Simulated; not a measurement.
# Nb10S10C5, a composed functional: a self-consistent calculation at fixed positions

Program: an electronic-structure code (development build), plane waves with its own PAW datasets. The cell is a slab in vacuum. It was generated, and needn't be a real material.

## Input

Lengths are in Å, energies in eV and positions fractional. Keys for the starting density, mixing and convergence are left out.

```yaml
crystal:
  lattice:
    - [8.377274, 0.0, 0.0]
    - [-0.013928, 3.180966, 0.0]
    - [0.0, 0.0, 22.014308]
  atoms:
    - { symbol: Nb, position: [0.126618, 0.237646, 0.032691] }
    - { symbol: Nb, position: [0.149484, 0.689113, 0.149837] }
    - { symbol: Nb, position: [0.155331, 0.189028, 0.273225] }
    - { symbol: Nb, position: [0.152169, 0.673883, 0.390099] }
    - { symbol: Nb, position: [0.15862, 0.142648, 0.534872] }
    - { symbol: Nb, position: [0.860286, 0.227575, 0.105261] }
    - { symbol: Nb, position: [0.870631, 0.768144, 0.242551] }
    - { symbol: Nb, position: [0.871032, 0.196165, 0.357489] }
    - { symbol: Nb, position: [0.886801, 0.651613, 0.493657] }
    - { symbol: Nb, position: [0.880845, 0.199618, 0.615757] }
    - { symbol: S, position: [0.667914, 0.268534, 0.021247] }
    - { symbol: S, position: [0.676518, 0.722271, 0.147914] }
    - { symbol: S, position: [0.679928, 0.263966, 0.286765] }
    - { symbol: S, position: [0.693608, 0.712721, 0.405694] }
    - { symbol: S, position: [0.685697, 0.214343, 0.531264] }
    - { symbol: S, position: [0.329565, 0.312392, 0.108645] }
    - { symbol: S, position: [0.356124, 0.712689, 0.240072] }
    - { symbol: S, position: [0.334209, 0.230564, 0.359945] }
    - { symbol: S, position: [0.345104, 0.70541, 0.488579] }
    - { symbol: S, position: [0.378074, 0.165249, 0.618518] }
    - { symbol: C, position: [0.008688, 0.781347, 0.068825] }
    - { symbol: C, position: [0.002019, 0.215491, 0.195502] }
    - { symbol: C, position: [0.003849, 0.687826, 0.32244] }
    - { symbol: C, position: [0.999374, 0.184712, 0.444846] }
    - { symbol: C, position: [0.031696, 0.680783, 0.571555] }
kpoints:
  mp_grid: { grid: [2, 6, 1], shift: [0.0, 0.0, 0.0] }
magnetization:
  spin_polarized: false
scf:
  occupations: { method: fermi_dirac }
  lower_state_search: "off"
hamiltonian:
  pseudopotentials: { kind: paw }
  xc: { exchange: r2scan, correlation: pbe }
basis:
  ecutwfc: 500
```

## Result

- Free energy: -55959.0336 eV per cell, -2238.3613 eV per atom (its zero depends on the PAW datasets)
- Energy extrapolated to zero smearing: -55958.8403 eV per cell
- Valence electrons: 210
- k-points at the start of the run: 8
- Spin: not polarised

Electrons near each atom are the smooth valence density's integral over a sphere (radii in Å: Nb 1.40, S 1.32, C 1.06). The spheres may overlap, only waves up to 11 Å⁻¹ are summed, and the values aren't ionic charges.

| Atom | Electrons |
|---|---|
| Nb 1 | 11.77 |
| Nb 2 | 11.85 |
| Nb 3 | 11.78 |
| Nb 4 | 11.97 |
| Nb 5 | 11.72 |
| Nb 6 | 11.71 |
| Nb 7 | 11.80 |
| Nb 8 | 12.07 |
| Nb 9 | 11.84 |
| Nb 10 | 11.28 |
| S 11 | 5.11 |
| S 12 | 5.50 |
| S 13 | 5.66 |
| S 14 | 5.55 |
| S 15 | 5.48 |
| S 16 | 5.71 |
| S 17 | 5.48 |
| S 18 | 5.73 |
| S 19 | 5.46 |
| S 20 | 5.01 |
| C 21 | 4.25 |
| C 22 | 4.11 |
| C 23 | 4.39 |
| C 24 | 4.02 |
| C 25 | 4.11 |

Long-wave Fourier components of the smooth valence density, as its integral over the cell times exp(-iG·r), in electrons:

| h k l | d, Å | Re | Im |
|---|---|---|---|
| 0 0 1 | 22.014 | -39.7 | -86.3 |
| 0 0 2 | 11.007 | 20.2 | -28.3 |
| 1 0 0 | 8.377 | 67.5 | -3.72 |
| 1 0 1 | 7.830 | -17.0 | -30.8 |
| 1 0 -1 | 7.830 | -8.18 | 26.2 |
| 0 0 3 | 7.338 | -2.97 | -0.60 |
| 1 0 2 | 6.666 | 7.95 | -10.6 |
| 1 0 -2 | 6.666 | 7.15 | 8.39 |
| 1 0 3 | 5.520 | -2.51 | 0.40 |
| 1 0 -3 | 5.520 | 0.08 | 2.79 |
| 0 0 4 | 5.504 | -6.18 | -28.9 |
| 1 0 4 | 4.600 | -4.10 | -15.8 |
| 1 0 -4 | 4.600 | -0.22 | 9.30 |
| 0 0 5 | 4.403 | -1.94 | -0.18 |

This state isn't known to be the ground state.
